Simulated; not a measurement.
# Br2Cl8Se2, RPBE with spin-orbit coupling: a self-consistent calculation at fixed positions

Program: an electronic-structure code (development build), plane waves with its own PAW datasets. The cell is a known structure type with other elements put in, at an estimated volume. It was generated, and needn't be a real material.

## Input

Lengths are in Å, energies in eV and positions fractional. Keys for the starting density, mixing and convergence are left out.

```yaml
crystal:
  lattice:
    - [8.69392, 0.0, 0.0]
    - [-2.317868, 5.963475, 0.0]
    - [-1.795886, -0.148441, 7.043997]
  atoms:
    - { symbol: Br, position: [0.7827, 0.1353, 0.2467] }
    - { symbol: Br, position: [0.2173, 0.8647, 0.7533] }
    - { symbol: Cl, position: [0.5299, 0.0807, 0.2646] }
    - { symbol: Cl, position: [0.4701, 0.9193, 0.7354] }
    - { symbol: Cl, position: [0.0823, 0.1162, 0.3475] }
    - { symbol: Cl, position: [0.9177, 0.8838, 0.6525] }
    - { symbol: Se, position: [0.7067, 0.3079, 0.9685] }
    - { symbol: Se, position: [0.2933, 0.6921, 0.0315] }
    - { symbol: Cl, position: [0.7135, 0.4502, 0.4478] }
    - { symbol: Cl, position: [0.2865, 0.5498, 0.5522] }
    - { symbol: Cl, position: [0.8963, 0.7507, 0.1564] }
    - { symbol: Cl, position: [0.1037, 0.2493, 0.8436] }
kpoints:
  mp_grid: { grid: [3, 3, 3], shift: [0.5, 0.5, 0.5] }
magnetization:
  noncollinear: true
  spin_orbit: true
scf:
  occupations: { method: fermi_dirac }
hamiltonian:
  pseudopotentials: { kind: paw_fr }
  xc: rpbe
basis:
  ecutwfc: 420
```

## Result

- Free energy: -25189.0907 eV per cell, -2099.0909 eV per atom (its zero depends on the PAW datasets)
- Energy extrapolated to zero smearing: -25188.9625 eV per cell
- Valence electrons: 102
- k-points at the start of the run: 14
- Spin: spinor wavefunctions, with every site's spin moment under 0.01 μB

Electrons near each atom are the smooth valence density's integral over a sphere (radii in Å: Br 1.40, Cl 1.28, Se 1.40). The spheres may overlap, only waves up to 11 Å⁻¹ are summed, and the values aren't ionic charges.

| Atom | Electrons |
|---|---|
| Br 1 | 6.18 |
| Br 2 | 6.18 |
| Cl 3 | 6.23 |
| Cl 4 | 6.23 |
| Cl 5 | 6.05 |
| Cl 6 | 6.05 |
| Se 7 | 14.73 |
| Se 8 | 14.73 |
| Cl 9 | 6.06 |
| Cl 10 | 6.06 |
| Cl 11 | 6.02 |
| Cl 12 | 6.02 |

Long-wave Fourier components of the smooth valence density, as its integral over the cell times exp(-iG·r), in electrons:

| h k l | d, Å | Re | Im |
|---|---|---|---|
| 1 0 0 | 7.870 | 0.40 | 0.00 |
| 0 0 1 | 7.044 | 15.9 | 0.00 |
| 1 0 -1 | 6.008 | -16.6 | 0.00 |
| 0 1 0 | 5.962 | 4.40 | 0.00 |
| 1 -1 0 | 5.865 | -22.5 | 0.00 |
| 1 -1 -1 | 4.901 | -20.4 | 0.00 |
| 1 0 1 | 4.720 | 6.14 | 0.00 |
| 0 1 -1 | 4.599 | 0.12 | 0.00 |
| 0 1 1 | 4.504 | -9.29 | 0.00 |
| 1 -1 1 | 4.195 | -22.2 | 0.00 |
| 1 1 0 | 4.100 | 27.2 | 0.00 |
| 2 -1 0 | 4.006 | 49.2 | 0.00 |
| 2 0 0 | 3.935 | -21.0 | 0.00 |
| 2 -1 -1 | 3.885 | 12.1 | 0.00 |

This state isn't known to be the ground state.
